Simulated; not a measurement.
# P2Se7VCs, r2SCAN: a self-consistent calculation at fixed positions

Program: an electronic-structure code (development build), plane waves with its own PAW datasets. The cell is a known structure type with other elements put in, then strained and with its atoms displaced. It was generated, and needn't be a real material.

## Input

Lengths are in Å, energies in eV and positions fractional. Keys for the starting density, mixing and convergence are left out.

```yaml
crystal:
  lattice:
    - [4.434282, 4.872475, -0.234246]
    - [4.350978, -4.797195, -0.034594]
    - [1.184888, 0.148086, -6.966908]
  atoms:
    - { symbol: P, position: [0.942233, 0.670539, 0.571177] }
    - { symbol: P, position: [0.337595, 0.05609, 0.421577] }
    - { symbol: Se, position: [0.676287, 0.63124, 0.769488] }
    - { symbol: Se, position: [0.367065, 0.31845, 0.225565] }
    - { symbol: Se, position: [0.858002, 0.523588, 0.347424] }
    - { symbol: Se, position: [0.473779, 0.150272, 0.661934] }
    - { symbol: Se, position: [0.186253, 0.550682, 0.722951] }
    - { symbol: Se, position: [0.453907, 0.817007, 0.275201] }
    - { symbol: Se, position: [0.003351, 0.991478, 0.490022] }
    - { symbol: V, position: [0.491371, 0.508041, 0.501554] }
    - { symbol: Cs, position: [0.901001, 0.096318, 0.000726] }
kpoints:
  mp_grid: { grid: [3, 3, 3], shift: [0.0, 0.0, 0.0] }
magnetization:
  spin_polarized: false
scf:
  occupations: { method: gaussian, width: 0.0431 }
  lower_state_search: "off"
hamiltonian:
  pseudopotentials: { kind: paw }
  xc: r2scan
basis:
  ecutwfc: 500
```

## Result

- Free energy: -48472.1375 eV per cell, -4406.5580 eV per atom (its zero depends on the PAW datasets)
- Energy extrapolated to zero smearing: -48472.1350 eV per cell
- Valence electrons: 144
- k-points at the start of the run: 14
- Spin: not polarised

Electrons near each atom are the smooth valence density's integral over a sphere (radii in Å: P 1.39, Se 1.40, V 1.40, Cs 1.40). The spheres may overlap, only waves up to 11 Å⁻¹ are summed, and the values aren't ionic charges.

| Atom | Electrons |
|---|---|
| P 1 | 5.78 |
| P 2 | 5.62 |
| Se 3 | 15.34 |
| Se 4 | 15.32 |
| Se 5 | 15.37 |
| Se 6 | 15.22 |
| Se 7 | 15.20 |
| Se 8 | 15.31 |
| Se 9 | 15.47 |
| V 10 | 12.30 |
| Cs 11 | 6.67 |

Long-wave Fourier components of the smooth valence density, as its integral over the cell times exp(-iG·r), in electrons:

| h k l | d, Å | Re | Im |
|---|---|---|---|
| 0 0 1 | 6.923 | -43.5 | -0.48 |
| 1 0 0 | 6.461 | -19.7 | -5.30 |
| 0 1 0 | 6.400 | -19.3 | 5.24 |
| 1 0 1 | 5.199 | -3.06 | 7.47 |
| 0 1 1 | 5.009 | -1.34 | -12.0 |
| 1 -1 0 | 4.831 | 20.1 | -12.2 |
| 0 1 -1 | 4.441 | 7.65 | 2.44 |
| 1 0 -1 | 4.359 | 5.85 | -0.71 |
| 1 1 0 | 4.308 | -7.87 | 0.81 |
| 1 -1 1 | 4.039 | -7.02 | 17.0 |
| 1 1 1 | 4.032 | -22.6 | 0.42 |
| 1 -1 -1 | 3.890 | -7.70 | 16.6 |
| 0 0 2 | 3.462 | -27.5 | 0.92 |
| 1 1 -1 | 3.371 | 10.3 | -0.49 |

This state isn't known to be the ground state.
